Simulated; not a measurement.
# SrGaHSi, Hartree-Fock: a self-consistent calculation at fixed positions

Program: an electronic-structure code (development build), plane waves with its own PAW datasets. The cell is strained, with displaced atoms. It was generated, and needn't be a real material.

## Input

Lengths are in Å, energies in eV and positions fractional. Keys for the starting density, mixing and convergence are left out.

```yaml
crystal:
  lattice:
    - [2.00334, 3.650718, 0.046582]
    - [-2.01552, 3.65775, 0.01819]
    - [0.033913, 0.044668, 4.890752]
  atoms:
    - { symbol: Sr, position: [0.020735, 0.000344, 0.991842] }
    - { symbol: Ga, position: [0.665725, 0.657544, 0.551021] }
    - { symbol: H, position: [0.687018, 0.639947, 0.91549] }
    - { symbol: Si, position: [0.350409, 0.334384, 0.42495] }
kpoints:
  mp_grid: { grid: [3, 3, 2], shift: [0, 0, 0] }
magnetization:
  spin_polarized: false
scf:
  occupations: { method: cold, width: 0.0743 }
hamiltonian:
  pseudopotentials: { kind: paw }
  xc: hf
basis:
  ecutwfc: 420
```

## Result

The hybrid ran on the mesh above. Its free energy and density were then corrected to a 5×5×4 mesh, by adding the change that a PBE run showed between the two meshes.

- Free energy: -7887.7335 eV per cell, -1971.9334 eV per atom (its zero depends on the PAW datasets)
- Valence electrons: 28
- k-points at the start of the run: 10
- Spin: not polarised

Electrons near each atom are the smooth valence density's integral over a sphere (radii in Å: Sr 1.40, Ga 1.40, H 0.66, Si 1.40). The spheres may overlap, only waves up to 11 Å⁻¹ are summed, and the values aren't ionic charges.

| Atom | Electrons |
|---|---|
| Sr 1 | 8.04 |
| Ga 2 | 12.23 |
| H 3 | 0.73 |
| Si 4 | 3.49 |

Long-wave Fourier components of the smooth valence density, as its integral over the cell times exp(-iG·r), in electrons:

| h k l | d, Å | Re | Im |
|---|---|---|---|
| 0 0 1 | 4.890 | -5.01 | 3.11 |
| 1 1 0 | 3.654 | -0.05 | -8.74 |
| 0 1 0 | 3.527 | -1.41 | 7.36 |
| 1 0 0 | 3.516 | -0.96 | 7.16 |
| 1 1 1 | 2.953 | 11.8 | 4.65 |
| 1 1 -1 | 2.902 | 4.85 | 6.64 |
| 1 0 1 | 2.883 | 5.73 | -7.62 |
| 0 1 -1 | 2.865 | 12.0 | -4.52 |
| 0 1 1 | 2.855 | 5.91 | -7.14 |
| 1 0 -1 | 2.827 | 11.7 | -5.48 |
| 0 0 2 | 2.445 | 10.5 | -3.61 |
| 1 2 0 | 2.086 | 10.2 | 0.63 |
| 2 1 0 | 2.080 | 10.2 | -0.22 |
| 1 1 2 | 2.049 | -3.49 | -3.83 |

This state isn't known to be the ground state.
